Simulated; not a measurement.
# P3SbNb4Zr4, r2SCAN: a self-consistent calculation at fixed positions

Program: an electronic-structure code (development build), plane waves with its own PAW datasets. The cell is a crystal's, with a point defect. It was generated, and needn't be a real material.

## Input

Lengths are in Å, energies in eV and positions fractional. Keys for the starting density, mixing and convergence are left out.

```yaml
crystal:
  lattice:
    - [6.893604, 0.020765, 0.083856]
    - [0.010767, 3.654527, -0.051355]
    - [0.101524, -0.119909, 8.643376]
  atoms:
    - { symbol: P, position: [0.253896, 0.272364, 0.647445] }
    - { symbol: Sb, position: [0.224002, 0.691775, 0.13132] }
    - { symbol: P, position: [0.785192, 0.244716, 0.864697] }
    - { symbol: P, position: [0.728816, 0.736811, 0.369224] }
    - { symbol: Nb, position: [0.137019, 0.231815, 0.94012] }
    - { symbol: Nb, position: [0.353323, 0.757585, 0.442642] }
    - { symbol: Nb, position: [0.626798, 0.268257, 0.547719] }
    - { symbol: Nb, position: [0.857958, 0.76073, 0.064916] }
    - { symbol: Zr, position: [0.046946, 0.171473, 0.344118] }
    - { symbol: Zr, position: [0.456129, 0.766716, 0.836271] }
    - { symbol: Zr, position: [0.52657, 0.243143, 0.169034] }
    - { symbol: Zr, position: [0.954471, 0.767232, 0.684936] }
kpoints:
  mp_grid: { grid: [3, 5, 2], shift: [0.5, 0.0, 0.5] }
magnetization:
  spin_polarized: false
scf:
  occupations: { method: fermi_dirac }
  lower_state_search: "off"
hamiltonian:
  pseudopotentials: { kind: paw }
  xc: r2scan
total_charge: 1
basis:
  ecutwfc: 500
```

## Result

- Free energy: -43837.0952 eV per cell, -3653.0913 eV per atom (its zero depends on the PAW datasets)
- Energy extrapolated to zero smearing: -43837.0144 eV per cell
- Valence electrons: 129
- k-points at the start of the run: 15
- Spin: not polarised

Electrons near each atom are the smooth valence density's integral over a sphere (radii in Å: P 1.39, Sb 1.40, Nb 1.40, Zr 1.40). The spheres may overlap, only waves up to 11 Å⁻¹ are summed, and the values aren't ionic charges.

| Atom | Electrons |
|---|---|
| P 1 | 4.82 |
| Sb 2 | 13.85 |
| P 3 | 4.88 |
| P 4 | 4.86 |
| Nb 5 | 11.72 |
| Nb 6 | 11.47 |
| Nb 7 | 11.41 |
| Nb 8 | 11.46 |
| Zr 9 | 10.04 |
| Zr 10 | 9.92 |
| Zr 11 | 10.02 |
| Zr 12 | 9.98 |

Long-wave Fourier components of the smooth valence density, as its integral over the cell times exp(-iG·r), in electrons:

| h k l | d, Å | Re | Im |
|---|---|---|---|
| 0 0 1 | 8.639 | 6.69 | -6.87 |
| 1 0 0 | 6.892 | 1.83 | -11.1 |
| 1 0 1 | 5.452 | 3.54 | -5.05 |
| 1 0 -1 | 5.326 | 16.0 | -6.13 |
| 0 0 2 | 4.319 | 8.66 | -5.70 |
| 1 0 2 | 3.700 | 3.81 | 0.22 |
| 0 1 0 | 3.653 | 2.11 | 7.95 |
| 1 0 -2 | 3.621 | -6.92 | 0.68 |
| 2 0 0 | 3.446 | 2.66 | -1.83 |
| 0 1 -1 | 3.399 | -1.78 | 4.72 |
| 0 1 1 | 3.332 | -1.78 | 5.88 |
| 1 1 0 | 3.237 | 9.18 | 3.72 |
| 2 0 1 | 3.228 | -8.58 | 6.10 |
| 1 -1 0 | 3.219 | -2.35 | -0.57 |

This state isn't known to be the ground state.
